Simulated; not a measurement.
# NiHo, r2SCAN: a self-consistent calculation at fixed positions

Program: an electronic-structure code (development build), plane waves with its own PAW datasets. The cell is a known structure type with other elements put in, at an estimated volume. It was generated, and needn't be a real material.

## Input

Lengths are in Å, energies in eV and positions fractional. Keys for the starting density, mixing and convergence are left out.

```yaml
crystal:
  lattice:
    - [3.348019, 0.0, 0.0]
    - [0.0, 3.348019, 0.0]
    - [0.0, 0.0, 3.348019]
  atoms:
    - { symbol: Ni, position: [0.0, 0.0, 0.0] }
    - { symbol: Ho, position: [0.5, 0.5, 0.5] }
kpoints:
  mp_grid: { grid: [5, 5, 5], shift: [0.5, 0.5, 0.5] }
magnetization:
  spin_polarized: false
scf:
  occupations: { method: fermi_dirac, width: 0.0499 }
  lower_state_search: standard
hamiltonian:
  pseudopotentials: { kind: paw }
  xc: r2scan
basis:
  ecutwfc: 500
```

## Result

- Free energy: -17173.5473 eV per cell, -8586.7736 eV per atom (its zero depends on the PAW datasets)
- Energy extrapolated to zero smearing: -17173.4683 eV per cell
- Valence electrons: 39
- k-points at the start of the run: 63 (the crystal's symmetry wasn't imposed)
- Spin: not polarised

Electrons near each atom are the smooth valence density's integral over a sphere (radii in Å: Ni 1.38, Ho 1.40). The spheres may overlap, only waves up to 11 Å⁻¹ are summed, and the values aren't ionic charges.

| Atom | Electrons |
|---|---|
| Ni 1 | 17.58 |
| Ho 2 | 19.01 |

Long-wave Fourier components of the smooth valence density, as the integral over the cell of the density times exp(-iG·r), in electrons:

| h k l | d, Å | Re | Im |
|---|---|---|---|
| 0 0 1 | 3.348 | -0.13 | 0.00 |
| 0 1 0 | 3.348 | -0.13 | 0.00 |
| 1 0 0 | 3.348 | -0.13 | 0.00 |
| 0 1 1 | 2.367 | 23.1 | 0.00 |
| 0 1 -1 | 2.367 | 23.1 | 0.00 |
| 1 0 1 | 2.367 | 23.1 | 0.00 |
| 1 0 -1 | 2.367 | 23.1 | 0.00 |
| 1 1 0 | 2.367 | 23.1 | 0.00 |
| 1 -1 0 | 2.367 | 23.1 | 0.00 |
| 1 1 1 | 1.933 | 1.11 | 0.00 |
| 1 1 -1 | 1.933 | 1.11 | 0.00 |
| 1 -1 1 | 1.933 | 1.11 | 0.00 |
| 1 -1 -1 | 1.933 | 1.11 | 0.00 |
| 0 0 2 | 1.674 | 16.2 | 0.00 |

This state isn't known to be the ground state. Spin polarisation was switched off, and a magnetic state may lie much lower.
